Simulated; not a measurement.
# Ag4O4Rb4, PBEsol: a self-consistent calculation at fixed positions

Program: an electronic-structure code (development build), plane waves with its own PAW datasets. The cell is a slab in vacuum. It was generated, and needn't be a real material.

## Input

Lengths are in Å, energies in eV and positions fractional. Keys for the starting density, mixing and convergence are left out.

```yaml
crystal:
  lattice:
    - [7.866492, 0.0, 0.0]
    - [2.23634, -5.350879, 0.0]
    - [0.0, 0.0, 22.16893898]
  atoms:
    - { symbol: Ag, position: [0.996037, 0.919559, 0.38341934] }
    - { symbol: Ag, position: [0.706173, 0.566234, 0.61619998] }
    - { symbol: Ag, position: [0.002158, 0.417782, 0.51959742] }
    - { symbol: Ag, position: [0.288297, 0.280051, 0.61658066] }
    - { symbol: O, position: [0.281273, 0.786503, 0.38442983] }
    - { symbol: O, position: [0.707646, 0.080127, 0.38418694] }
    - { symbol: O, position: [0.711329, 0.574816, 0.52284686] }
    - { symbol: O, position: [0.292614, 0.273382, 0.52233539] }
    - { symbol: Rb, position: [0.315688, 0.765321, 0.51164433] }
    - { symbol: Rb, position: [0.320917, 0.264738, 0.39159898] }
    - { symbol: Rb, position: [0.685165, 0.584318, 0.39331712] }
    - { symbol: Rb, position: [0.69016, 0.082578, 0.51276847] }
kpoints:
  mp_grid: { grid: [3, 4, 1], shift: [0.5, 0.5, 0.0] }
magnetization:
  spin_polarized: false
scf:
  occupations: { method: fermi_dirac }
  lower_state_search: "off"
hamiltonian:
  pseudopotentials: { kind: paw }
  xc: pbesol
efield:
  axis: 3
  dipole_correction: true
basis:
  ecutwfc: 420
```

## Result

- Free energy: -45194.2135 eV per cell, -3766.1845 eV per atom (its zero depends on the PAW datasets)
- Energy extrapolated to zero smearing: -45194.0825 eV per cell
- Valence electrons: 136
- k-points at the start of the run: 6
- Spin: not polarised

Electrons near each atom are the smooth valence density's integral over a sphere (radii in Å: Ag 1.40, O 0.95, Rb 1.40). The spheres may overlap, only waves up to 11 Å⁻¹ are summed, and the values aren't ionic charges.

| Atom | Electrons |
|---|---|
| Ag 1 | 18.07 |
| Ag 2 | 17.95 |
| Ag 3 | 18.09 |
| Ag 4 | 17.93 |
| O 5 | 5.45 |
| O 6 | 5.45 |
| O 7 | 5.52 |
| O 8 | 5.51 |
| Rb 9 | 7.48 |
| Rb 10 | 7.47 |
| Rb 11 | 7.47 |
| Rb 12 | 7.48 |

Long-wave Fourier components of the smooth valence density, as the integral over the cell of the density times exp(-iG·r), in electrons:

| h k l | d, Å | Re | Im |
|---|---|---|---|
| 0 0 1 | 22.169 | -113 | -1.14 |
| 0 0 2 | 11.085 | 56.7 | -0.36 |
| 0 0 3 | 7.390 | 2.32 | 5.55 |
| 1 0 0 | 7.258 | 8.25 | 0.21 |
| 1 0 1 | 6.898 | -7.70 | -10.8 |
| 1 0 -1 | 6.898 | -8.37 | 10.4 |
| 1 0 2 | 6.072 | 7.04 | 14.7 |
| 1 0 -2 | 6.072 | 7.98 | -14.5 |
| 0 0 4 | 5.542 | -35.0 | -13.3 |
| 1 1 0 | 5.419 | -17.1 | -8.91 |
| 0 1 0 | 5.351 | -17.5 | -9.80 |
| 1 1 1 | 5.264 | 29.5 | -14.7 |
| 1 1 -1 | 5.264 | 3.17 | 32.1 |
| 0 1 1 | 5.202 | 29.1 | -14.7 |

This state isn't known to be the ground state.
